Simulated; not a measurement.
# Se8Mo4In, r2SCAN: a self-consistent calculation at fixed positions

Program: an electronic-structure code (development build), plane waves with its own PAW datasets. The cell is a crystal's, with a point defect. It was generated, and needn't be a real material.

## Input

Lengths are in Å, energies in eV and positions fractional. Keys for the starting density, mixing and convergence are left out.

```yaml
crystal:
  lattice:
    - [7.076566, -0.005641, 0.021805]
    - [-1.795838, 6.505307, 0.120563]
    - [-0.202891, -3.371218, 5.909169]
  atoms:
    - { symbol: Se, position: [0.698988, 0.520596, 0.134617] }
    - { symbol: Se, position: [0.257726, 0.485482, 0.855509] }
    - { symbol: Se, position: [0.235773, 0.437116, 0.391306] }
    - { symbol: Se, position: [0.763907, 0.526272, 0.637269] }
    - { symbol: Mo, position: [0.485732, 0.325803, 0.338802] }
    - { symbol: Mo, position: [0.492755, 0.742314, 0.76037] }
    - { symbol: Se, position: [0.216366, 0.921558, 0.345608] }
    - { symbol: Se, position: [0.755239, 0.971468, 0.576309] }
    - { symbol: Mo, position: [0.487052, 0.748102, 0.332845] }
    - { symbol: Mo, position: [0.517096, 0.253007, 0.710308] }
    - { symbol: Se, position: [0.740972, 0.033061, 0.138872] }
    - { symbol: Se, position: [0.319091, 0.00588, 0.900414] }
    - { symbol: In, position: [0.024926, 0.136598, 0.965548] }
kpoints:
  mp_grid: { grid: [3, 3, 3], shift: [0.0, 0.5, 0.0] }
magnetization:
  spin_polarized: false
scf:
  occupations: { method: fermi_dirac }
  lower_state_search: "off"
hamiltonian:
  pseudopotentials: { kind: paw }
  xc: r2scan
total_charge: -2
basis:
  ecutwfc: 500
```

## Result

- Free energy: -69284.7805 eV per cell, -5329.5985 eV per atom (its zero depends on the PAW datasets)
- Energy extrapolated to zero smearing: -69284.7051 eV per cell
- Valence electrons: 199
- k-points at the start of the run: 14
- Spin: not polarised

Electrons near each atom are the smooth valence density's integral over a sphere (radii in Å: Se 1.40, Mo 1.40, In 1.40). The spheres may overlap, only waves up to 11 Å⁻¹ are summed, and the values aren't ionic charges.

| Atom | Electrons |
|---|---|
| Se 1 | 15.30 |
| Se 2 | 15.27 |
| Se 3 | 15.80 |
| Se 4 | 15.38 |
| Mo 5 | 13.26 |
| Mo 6 | 12.98 |
| Se 7 | 15.13 |
| Se 8 | 15.56 |
| Mo 9 | 13.14 |
| Mo 10 | 12.71 |
| Se 11 | 15.24 |
| Se 12 | 15.52 |
| In 13 | 11.68 |

Long-wave Fourier components of the smooth valence density, as its integral over the cell times exp(-iG·r), in electrons:

| h k l | d, Å | Re | Im |
|---|---|---|---|
| 1 0 0 | 6.718 | -43.8 | -2.13 |
| 0 0 1 | 5.974 | -5.72 | -0.08 |
| 0 1 -1 | 5.715 | 9.60 | -6.10 |
| 0 1 0 | 5.712 | -0.01 | -3.68 |
| 1 -1 0 | 5.235 | 15.6 | 10.0 |
| 1 0 -1 | 4.903 | 10.9 | -2.06 |
| 1 -1 1 | 4.712 | -1.66 | -2.07 |
| 1 0 1 | 4.125 | 9.92 | -7.00 |
| 1 1 -1 | 4.065 | 2.70 | -4.40 |
| 1 1 0 | 3.803 | 6.82 | -5.15 |
| 1 -1 -1 | 3.451 | 0.14 | 4.80 |
| 0 1 -2 | 3.398 | 15.5 | -9.05 |
| 2 -1 0 | 3.397 | 5.96 | 14.4 |
| 0 1 1 | 3.396 | 11.1 | -11.5 |

This state isn't known to be the ground state.
